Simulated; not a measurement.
# Sb3Ca8, PBE: a self-consistent calculation at fixed positions

Program: an electronic-structure code (development build), plane waves with its own PAW datasets. The cell is a crystal's, with a point defect. It was generated, and needn't be a real material.

## Input

Lengths are in Å, energies in eV and positions fractional. Keys for the starting density, mixing and convergence are left out.

```yaml
crystal:
  lattice:
    - [0.000399, 9.125892, -0.02765]
    - [4.611149, 0.000199, 0.015521]
    - [2.278554, 2.30573, -8.059205]
  atoms:
    - { symbol: Sb, position: [0.054186, 0.136069, 0.727564] }
    - { symbol: Sb, position: [0.570003, 0.185492, 0.737924] }
    - { symbol: Ca, position: [0.314155, 0.651404, 0.707926] }
    - { symbol: Ca, position: [0.796661, 0.678239, 0.693194] }
    - { symbol: Ca, position: [0.166139, 0.337655, 0.3202] }
    - { symbol: Ca, position: [0.638922, 0.301621, 0.351793] }
    - { symbol: Ca, position: [0.264224, 0.973306, 0.996438] }
    - { symbol: Ca, position: [0.761161, 0.063497, 0.004521] }
    - { symbol: Ca, position: [0.998045, 0.513482, 0.978039] }
    - { symbol: Ca, position: [0.506518, 0.500137, 0.021332] }
    - { symbol: Sb, position: [0.926176, 0.918731, 0.320553] }
kpoints:
  mp_grid: { grid: [2, 4, 3], shift: [0.0, 0.0, 0.0] }
magnetization:
  spin_polarized: false
scf:
  occupations: { method: fermi_dirac }
  lower_state_search: "off"
hamiltonian:
  pseudopotentials: { kind: paw }
  xc: pbe
basis:
  ecutwfc: 420
```

## Result

- Free energy: -33992.7784 eV per cell, -3090.2526 eV per atom (its zero depends on the PAW datasets)
- Energy extrapolated to zero smearing: -33992.6899 eV per cell
- Valence electrons: 125
- k-points at the start of the run: 14
- Spin: not polarised

Electrons near each atom are the smooth valence density's integral over a sphere (radii in Å: Sb 1.40, Ca 1.40). The spheres may overlap, only waves up to 11 Å⁻¹ are summed, and the values aren't ionic charges.

| Atom | Electrons |
|---|---|
| Sb 1 | 13.27 |
| Sb 2 | 13.32 |
| Ca 3 | 8.46 |
| Ca 4 | 8.53 |
| Ca 5 | 8.43 |
| Ca 6 | 8.39 |
| Ca 7 | 8.55 |
| Ca 8 | 8.59 |
| Ca 9 | 8.59 |
| Ca 10 | 8.56 |
| Sb 11 | 13.21 |

Long-wave Fourier components of the smooth valence density, as its integral over the cell times exp(-iG·r), in electrons:

| h k l | d, Å | Re | Im |
|---|---|---|---|
| 1 0 0 | 8.767 | 10.7 | 7.53 |
| 0 0 1 | 8.060 | 12.3 | 16.7 |
| 1 0 1 | 6.977 | -1.65 | -12.0 |
| 1 0 -1 | 5.251 | -7.31 | 4.62 |
| 0 1 0 | 4.441 | 7.97 | -15.3 |
| 0 1 1 | 4.425 | 0.00 | 2.59 |
| 2 0 1 | 4.397 | 4.92 | 7.47 |
| 2 0 0 | 4.383 | 7.33 | -9.08 |
| 1 0 2 | 4.122 | -9.24 | 7.44 |
| 1 -1 0 | 4.087 | 9.65 | -2.08 |
| 1 1 1 | 4.081 | 9.43 | -7.37 |
| 0 0 2 | 4.030 | -18.8 | 7.78 |
| 1 1 0 | 3.848 | 13.3 | 12.0 |
| 1 -1 -1 | 3.832 | -10.6 | 8.86 |

This state isn't known to be the ground state.
